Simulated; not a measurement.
# Yb2Se2, a composed functional +U: a self-consistent calculation at fixed positions

Program: an electronic-structure code (development build), plane waves with its own PAW datasets. The cell matches entry 1539317 of the Crystallography Open Database, at 0.982 times its volume per atom.

## Input

Lengths are in Å, energies in eV and positions fractional. Keys for the starting density, mixing and convergence are left out.

```yaml
crystal:
  lattice:
    - [2.92080284, 2.92080284, 5.84160568]
    - [5.84160568, 2.92080284, 2.92080284]
    - [2.92080284, 5.84160568, 2.92080284]
  atoms:
    - { symbol: Yb, position: [0.25, 0.25, 0.25] }
    - { symbol: Yb, position: [0.75, 0.75, 0.75] }
    - { symbol: Se, position: [0.0, 0.0, 0.0] }
    - { symbol: Se, position: [0.5, 0.5, 0.5] }
kpoints:
  mp_grid: { grid: [5, 5, 5], shift: [0.5, 0.5, 0.5] }
magnetization:
  spin_polarized: false
scf:
  occupations: { method: fermi_dirac, width: 0.0277 }
hamiltonian:
  pseudopotentials: { kind: paw }
  xc:
    exchange: { pbe: { weight: 1.0, kappa: 0.459, mu: 0.1839 } }
    correlation: { pbe: 1.0 }
  hubbard:
    projectors: all-electron-ortho-atomic
    sites: [{ species: Yb, l: f, u_eff: 5.31 }]
basis:
  ecutwfc: 420
```

## Result

- Free energy: -38366.2166 eV per cell, -9591.5541 eV per atom (its zero depends on the PAW datasets)
- Energy extrapolated to zero smearing: -38366.2166 eV per cell
- Valence electrons: 80
- k-points at the start of the run: 19
- Spin: not polarised

Electrons near each atom are the smooth valence density's integral over a sphere (radii in Å: Yb 1.40, Se 1.40). The spheres may overlap, only waves up to 11 Å⁻¹ are summed, and the values aren't ionic charges.

| Atom | Electrons |
|---|---|
| Yb 1 | 22.17 |
| Yb 2 | 22.17 |
| Se 3 | 15.18 |
| Se 4 | 15.18 |

Eigenvalues of the Hubbard occupation matrices (for one spin):

- Yb 1 4f: 0.99 0.99 0.99 1.00 1.00 1.00 1.00
- Yb 2 4f: 0.99 0.99 0.99 1.00 1.00 1.00 1.00

Long-wave Fourier components of the smooth valence density, as its integral over the cell times exp(-iG·r), in electrons:

| h k l | d, Å | Re | Im |
|---|---|---|---|
| 0 1 1 | 3.373 | -11.7 | 0.00 |
| 1 0 1 | 3.373 | -11.7 | 0.00 |
| 1 1 0 | 3.373 | -11.7 | 0.00 |
| 2 2 2 | 3.373 | -11.7 | 0.00 |
| 1 1 2 | 2.921 | 54.1 | 0.00 |
| 1 2 1 | 2.921 | 54.1 | 0.00 |
| 2 1 1 | 2.921 | 54.1 | 0.00 |
| 3 3 2 | 2.065 | 40.8 | 0.00 |
| 3 2 3 | 2.065 | 40.8 | 0.00 |
| 0 1 -1 | 2.065 | 40.8 | 0.00 |
| 1 0 -1 | 2.065 | 40.8 | 0.00 |
| 1 -1 0 | 2.065 | 40.8 | 0.00 |
| 2 3 3 | 2.065 | 40.8 | 0.00 |
| 3 1 2 | 1.761 | -7.14 | 0.00 |

This state isn't known to be the ground state.
